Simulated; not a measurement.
# Li2Cr4, r2SCAN +U: a self-consistent calculation at fixed positions

Program: an electronic-structure code (development build), plane waves with its own PAW datasets. The cell is a known structure type with other elements put in, then strained and with its atoms displaced. It was generated, and needn't be a real material.

## Input

Lengths are in Å, energies in eV and positions fractional. Keys for the starting density, mixing and convergence are left out.

```yaml
crystal:
  lattice:
    - [0.050825, 3.431377, 3.360236]
    - [3.468124, 0.003606, 3.407455]
    - [3.468592, 3.479065, 0.003137]
  atoms:
    - { symbol: Li, position: [0.984044, 0.009807, 0.995136] }
    - { symbol: Li, position: [0.255056, 0.232792, 0.259801] }
    - { symbol: Cr, position: [0.63602, 0.62177, 0.602891] }
    - { symbol: Cr, position: [0.131232, 0.602964, 0.639091] }
    - { symbol: Cr, position: [0.635953, 0.632298, 0.126635] }
    - { symbol: Cr, position: [0.600959, 0.149949, 0.609913] }
kpoints:
  mp_grid: { grid: [5, 5, 5], shift: [0.5, 0.5, 0.5] }
magnetization:
  spin_polarized: false
scf:
  occupations: { method: fermi_dirac }
  lower_state_search: "off"
hamiltonian:
  pseudopotentials: { kind: paw }
  xc: r2scan
  hubbard:
    projectors: all-electron-ortho-atomic
    sites: [{ species: Cr, l: d, u: 5.82, j: 0.73 }]
basis:
  ecutwfc: 500
```

## Result

- Free energy: -13914.6103 eV per cell, -2319.1017 eV per atom (its zero depends on the PAW datasets)
- Energy extrapolated to zero smearing: -13914.5583 eV per cell
- Valence electrons: 62
- k-points at the start of the run: 63
- Spin: not polarised

Electrons near each atom are the smooth valence density's integral over a sphere (radii in Å: Li 1.40, Cr 1.40). The spheres may overlap, only waves up to 11 Å⁻¹ are summed, and the values aren't ionic charges.

| Atom | Electrons |
|---|---|
| Li 1 | 2.98 |
| Li 2 | 3.00 |
| Cr 3 | 13.72 |
| Cr 4 | 13.86 |
| Cr 5 | 13.79 |
| Cr 6 | 13.80 |

Eigenvalues of the Hubbard occupation matrices (for one spin):

- Cr 3 3d: 0.09 0.23 0.45 0.88 0.93
- Cr 4 3d: 0.07 0.18 0.70 0.80 0.89
- Cr 5 3d: 0.07 0.17 0.69 0.81 0.90
- Cr 6 3d: 0.10 0.14 0.63 0.85 0.90

Long-wave Fourier components of the smooth valence density, as its integral over the cell times exp(-iG·r), in electrons:

| h k l | d, Å | Re | Im |
|---|---|---|---|
| 1 1 1 | 3.977 | -14.3 | -12.3 |
| 0 1 0 | 3.973 | -15.2 | 11.1 |
| 0 0 1 | 3.972 | -14.5 | 12.0 |
| 1 0 0 | 3.900 | -13.6 | 12.9 |
| 1 0 1 | 3.453 | 5.36 | 0.75 |
| 0 1 1 | 3.442 | 3.38 | -0.03 |
| 1 1 0 | 3.382 | -2.61 | -0.05 |
| 1 1 2 | 2.456 | 3.63 | 0.18 |
| 0 1 -1 | 2.432 | 3.43 | 3.26 |
| 1 2 1 | 2.431 | 3.37 | -0.28 |
| 1 -1 0 | 2.420 | 3.79 | -1.89 |
| 2 1 1 | 2.400 | 3.09 | 0.65 |
| 1 0 -1 | 2.395 | 3.27 | -0.94 |
| 1 0 2 | 2.091 | 7.95 | 14.5 |

A later search on this cell and these settings reached a lower state, so the state above isn't the ground state.
